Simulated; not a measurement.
# As2Mn2Rb2, PBEsol with spin-orbit coupling: a self-consistent calculation at fixed positions

Program: an electronic-structure code (development build), plane waves with its own PAW datasets. The cell is strained, with displaced atoms. It was generated, and needn't be a real material.

## Input

Lengths are in Å, energies in eV and positions fractional. Keys for the starting density, mixing and convergence are left out.

```yaml
crystal:
  lattice:
    - [4.446554, 0.007233, -0.032668]
    - [0.007233, 4.415453, 0.009744]
    - [-0.059871, 0.017858, 8.105045]
  atoms:
    - { symbol: As, position: [0.992135, 0.486479, 0.177913] }
    - { symbol: As, position: [0.500035, 0.00821, 0.80734] }
    - { symbol: Mn, position: [0.035953, 0.010867, 0.016536] }
    - { symbol: Mn, position: [0.510315, 0.486124, 0.011683] }
    - { symbol: Rb, position: [0.978845, 0.487476, 0.645376] }
    - { symbol: Rb, position: [0.468305, 0.01049, 0.37425] }
kpoints:
  mp_grid: { grid: [4, 4, 3], shift: [0.0, 0.0, 0.0] }
magnetization:
  noncollinear: true
  spin_orbit: true
scf:
  occupations: { method: gaussian, width: 0.1157 }
hamiltonian:
  pseudopotentials: { kind: paw_fr }
  xc: pbesol
basis:
  ecutwfc: 420
```

## Result

- Free energy: -23797.0766 eV per cell, -3966.1794 eV per atom (its zero depends on the PAW datasets)
- Energy extrapolated to zero smearing: -23797.0293 eV per cell
- Valence electrons: 78
- k-points at the start of the run: 26
- Spin: spinor wavefunctions, with every site's spin moment under 0.01 μB

Electrons near each atom are the smooth valence density's integral over a sphere (radii in Å: As 1.40, Mn 1.40, Rb 1.40). The spheres may overlap, only waves up to 11 Å⁻¹ are summed, and the values aren't ionic charges.

| Atom | Electrons |
|---|---|
| As 1 | 14.09 |
| As 2 | 13.94 |
| Mn 3 | 14.14 |
| Mn 4 | 14.13 |
| Rb 5 | 7.49 |
| Rb 6 | 7.49 |

Long-wave Fourier components of the smooth valence density, as its integral over the cell times exp(-iG·r), in electrons:

| h k l | d, Å | Re | Im |
|---|---|---|---|
| 0 0 1 | 8.104 | 29.2 | -1.34 |
| 1 0 0 | 4.446 | -0.25 | -1.78 |
| 0 1 0 | 4.415 | 0.06 | -4.51 |
| 0 0 2 | 4.052 | 5.73 | -5.58 |
| 1 0 -1 | 3.922 | 2.20 | 12.4 |
| 0 1 1 | 3.885 | -1.91 | 10.9 |
| 1 0 1 | 3.874 | 0.09 | -15.0 |
| 0 1 -1 | 3.870 | -1.09 | -14.8 |
| 1 1 0 | 3.138 | -8.52 | -5.24 |
| 1 -1 0 | 3.128 | -8.33 | -4.85 |
| 1 0 -2 | 3.017 | -1.38 | 21.1 |
| 0 1 2 | 2.992 | -1.10 | 21.2 |
| 0 1 -2 | 2.979 | 0.21 | -22.4 |
| 1 0 2 | 2.973 | 1.36 | -24.9 |

A later search on this cell and these settings reached a lower state, so the state above isn't the ground state.
